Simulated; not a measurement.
# Si4Ru6La2, a composed functional: a self-consistent calculation at fixed positions

Program: an electronic-structure code (development build), plane waves with its own PAW datasets. The cell is disordered. It was generated, and needn't be a real material.

## Input

Lengths are in Å, energies in eV and positions fractional. Keys for the starting density, mixing and convergence are left out.

```yaml
crystal:
  lattice:
    - [6.28755, 0.35896, -0.290101]
    - [1.340857, 5.643532, 1.8763]
    - [0.623276, -0.443586, 5.598114]
  atoms:
    - { symbol: Si, position: [0.791553, 0.261678, 0.227938] }
    - { symbol: Si, position: [0.772061, 0.861223, 0.434268] }
    - { symbol: Si, position: [0.013229, 0.77139, 0.711418] }
    - { symbol: Si, position: [0.128627, 0.663936, 0.0961] }
    - { symbol: Ru, position: [0.276872, 0.741446, 0.427634] }
    - { symbol: Ru, position: [0.788538, 0.138911, 0.651442] }
    - { symbol: Ru, position: [0.950748, 0.475855, 0.429347] }
    - { symbol: Ru, position: [0.001992, 0.3887, 0.891965] }
    - { symbol: Ru, position: [0.380212, 0.34999, 0.417512] }
    - { symbol: Ru, position: [0.451643, 0.029917, 0.233063] }
    - { symbol: La, position: [0.319706, 0.97863, 0.7955] }
    - { symbol: La, position: [0.474865, 0.432675, 0.880686] }
kpoints:
  mp_grid: { grid: [3, 3, 4], shift: [0.5, 0.0, 0.0] }
magnetization:
  spin_polarized: false
scf:
  occupations: { method: fermi_dirac }
  lower_state_search: "off"
hamiltonian:
  pseudopotentials: { kind: paw }
  xc: { exchange: b88, correlation: lyp }
basis:
  ecutwfc: 420
```

## Result

- Free energy: -50444.7706 eV per cell, -4203.7309 eV per atom (its zero depends on the PAW datasets)
- Energy extrapolated to zero smearing: -50444.6005 eV per cell
- Valence electrons: 134
- k-points at the start of the run: 19
- Spin: not polarised

Electrons near each atom are the smooth valence density's integral over a sphere (radii in Å: Si 1.40, Ru 1.40, La 1.40). The spheres may overlap, only waves up to 11 Å⁻¹ are summed, and the values aren't ionic charges.

| Atom | Electrons |
|---|---|
| Si 1 | 3.96 |
| Si 2 | 4.18 |
| Si 3 | 4.68 |
| Si 4 | 4.16 |
| Ru 5 | 15.81 |
| Ru 6 | 15.60 |
| Ru 7 | 15.56 |
| Ru 8 | 15.45 |
| Ru 9 | 15.63 |
| Ru 10 | 15.68 |
| La 11 | 8.67 |
| La 12 | 8.71 |

Long-wave Fourier components of the smooth valence density, as its integral over the cell times exp(-iG·r), in electrons:

| h k l | d, Å | Re | Im |
|---|---|---|---|
| 1 0 0 | 6.091 | -0.79 | -15.4 |
| 0 1 0 | 5.703 | -9.46 | -19.2 |
| 0 0 1 | 5.461 | -24.7 | -2.23 |
| 1 1 0 | 4.810 | -5.91 | 4.57 |
| 0 1 1 | 4.554 | 11.0 | -4.00 |
| 1 0 -1 | 4.080 | 13.5 | -13.5 |
| 1 0 1 | 4.053 | -11.6 | 17.8 |
| 1 1 1 | 4.045 | -5.00 | 2.64 |
| 1 -1 0 | 3.723 | -36.3 | 2.76 |
| 0 1 -1 | 3.528 | -5.25 | -3.48 |
| 1 -1 -1 | 3.347 | 16.6 | -7.13 |
| 1 1 -1 | 3.290 | -12.6 | -24.9 |
| 2 0 0 | 3.046 | 8.67 | 32.8 |
| 2 1 0 | 3.020 | -8.03 | -13.3 |

This state isn't known to be the ground state.
